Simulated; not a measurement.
# I2, r2SCAN: a self-consistent calculation at fixed positions

Program: an electronic-structure code (development build), plane waves with its own PAW datasets. The system is an isolated atom, molecule or cluster in a periodic box.

## Input

Lengths are in Å, energies in eV and positions fractional. Keys for the starting density, mixing and convergence are left out.

```yaml
crystal:
  lattice:
    - [12.943554, 0.0, 0.0]
    - [0.0, 10.713054, 0.0]
    - [0.0, 0.0, 12.215143]
  atoms:
    - { symbol: I, position: [0.755915, 0.704416, 0.465777] }
    - { symbol: I, position: [0.615199, 0.569795, 0.621243] }
kpoints:
  mp_grid: { grid: [1, 1, 1], shift: [0.0, 0.0, 0.0] }
magnetization:
  spin_polarized: false
scf:
  occupations: { method: methfessel_paxton, width: 0.0869 }
  lower_state_search: "off"
hamiltonian:
  pseudopotentials: { kind: paw }
  xc: r2scan
basis:
  ecutwfc: 500
```

## Result

- Free energy: -15055.1688 eV per cell, -7527.5844 eV per atom (its zero depends on the PAW datasets)
- Energy extrapolated to zero smearing: -15055.1688 eV per cell
- Valence electrons: 34
- k-points at the start of the run: 1
- Spin: not polarised

Electrons near each atom are the smooth valence density's integral over a sphere (radii in Å: I 1.40). The spheres may overlap, only waves up to 11 Å⁻¹ are summed, and the values aren't ionic charges.

| Atom | Electrons |
|---|---|
| I 1 | 14.91 |
| I 2 | 14.91 |

Long-wave Fourier components of the smooth valence density, as its integral over the cell times exp(-iG·r), in electrons:

| h k l | d, Å | Re | Im |
|---|---|---|---|
| 1 0 0 | 12.944 | -11.7 | 27.3 |
| 0 0 1 | 12.215 | -27.9 | 7.81 |
| 0 1 0 | 10.713 | -19.2 | 22.4 |
| 1 0 1 | 8.884 | 4.14 | -31.3 |
| 1 0 -1 | 8.884 | 12.0 | -14.8 |
| 1 1 0 | 8.253 | -9.00 | -18.3 |
| 1 -1 0 | 8.253 | 29.8 | -9.35 |
| 0 1 1 | 8.054 | 13.1 | -28.1 |
| 0 1 -1 | 8.054 | 16.0 | -10.7 |
| 1 1 1 | 6.838 | 18.7 | 20.9 |
| 1 1 -1 | 6.838 | 1.21 | 6.55 |
| 1 -1 1 | 6.838 | -22.5 | 14.7 |
| 1 -1 -1 | 6.838 | -26.3 | 0.82 |
| 2 0 0 | 6.472 | -13.1 | -13.7 |

This state isn't known to be the ground state.
